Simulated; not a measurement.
# Cu2Cr4S8, PBE: a self-consistent calculation at fixed positions

Program: an electronic-structure code (development build), plane waves with its own PAW datasets. The cell is a crystal's, with a point defect. It was generated, and needn't be a real material.

## Input

Lengths are in Å, energies in eV and positions fractional. Keys for the starting density, mixing and convergence are left out.

```yaml
crystal:
  lattice:
    - [-0.040842, 4.882804, 4.928517]
    - [4.979836, -0.066596, 4.954271]
    - [4.971383, 4.900105, -0.058142]
  atoms:
    - { symbol: Cu, position: [0.984149, 0.019559, 0.994459] }
    - { symbol: Cu, position: [0.263585, 0.228437, 0.236362] }
    - { symbol: Cr, position: [0.634119, 0.620328, 0.635073] }
    - { symbol: S, position: [0.154569, 0.633429, 0.614536] }
    - { symbol: Cr, position: [0.65124, 0.617149, 0.122196] }
    - { symbol: Cr, position: [0.631179, 0.119134, 0.617913] }
    - { symbol: S, position: [0.391272, 0.400493, 0.3747] }
    - { symbol: S, position: [0.411829, 0.857087, 0.876774] }
    - { symbol: S, position: [0.408141, 0.381915, 0.829974] }
    - { symbol: S, position: [0.874449, 0.403222, 0.868005] }
    - { symbol: S, position: [0.861131, 0.388543, 0.379044] }
    - { symbol: Cr, position: [0.854437, 0.86999, 0.856426] }
    - { symbol: S, position: [0.379451, 0.824148, 0.378228] }
    - { symbol: S, position: [0.877941, 0.875791, 0.376247] }
kpoints:
  mp_grid: { grid: [3, 3, 3], shift: [0.5, 0.0, 0.5] }
magnetization:
  spin_polarized: false
scf:
  occupations: { method: fermi_dirac }
  lower_state_search: "off"
hamiltonian:
  pseudopotentials: { kind: paw }
  xc: pbe
basis:
  ecutwfc: 420
```

## Result

- Free energy: -33976.8382 eV per cell, -2426.9170 eV per atom (its zero depends on the PAW datasets)
- Energy extrapolated to zero smearing: -33976.5773 eV per cell
- Valence electrons: 142
- k-points at the start of the run: 14
- Spin: not polarised

Electrons near each atom are the smooth valence density's integral over a sphere (radii in Å: Cu 1.40, Cr 1.40, S 1.32). The spheres may overlap, only waves up to 11 Å⁻¹ are summed, and the values aren't ionic charges.

| Atom | Electrons |
|---|---|
| Cu 1 | 18.74 |
| Cu 2 | 18.51 |
| Cr 3 | 13.46 |
| S 4 | 5.56 |
| Cr 5 | 13.78 |
| Cr 6 | 13.56 |
| S 7 | 5.38 |
| S 8 | 5.38 |
| S 9 | 5.42 |
| S 10 | 5.43 |
| S 11 | 5.41 |
| Cr 12 | 13.41 |
| S 13 | 5.56 |
| S 14 | 5.35 |

Long-wave Fourier components of the smooth valence density, as the integral over the cell of the density times exp(-iG·r), in electrons:

| h k l | d, Å | Re | Im |
|---|---|---|---|
| 0 1 0 | 5.770 | 9.46 | 0.85 |
| 0 0 1 | 5.757 | 9.97 | 2.65 |
| 1 0 0 | 5.730 | -3.00 | 17.5 |
| 1 1 1 | 5.667 | -7.21 | 5.65 |
| 0 1 1 | 4.996 | -1.10 | 9.94 |
| 1 1 0 | 4.970 | -0.27 | -1.53 |
| 1 0 1 | 4.924 | -2.36 | 1.85 |
| 1 0 -1 | 3.535 | 45.5 | 1.85 |
| 0 1 -1 | 3.528 | 30.9 | -1.84 |
| 1 -1 0 | 3.525 | 44.5 | -0.15 |
| 1 2 1 | 3.512 | 17.5 | -2.24 |
| 1 1 2 | 3.490 | 17.3 | 2.89 |
| 2 1 1 | 3.469 | 31.8 | 0.06 |
| 1 -1 -1 | 3.016 | 33.1 | 16.8 |

This state isn't known to be the ground state. Spin polarisation was switched off, and a magnetic state may lie much lower.
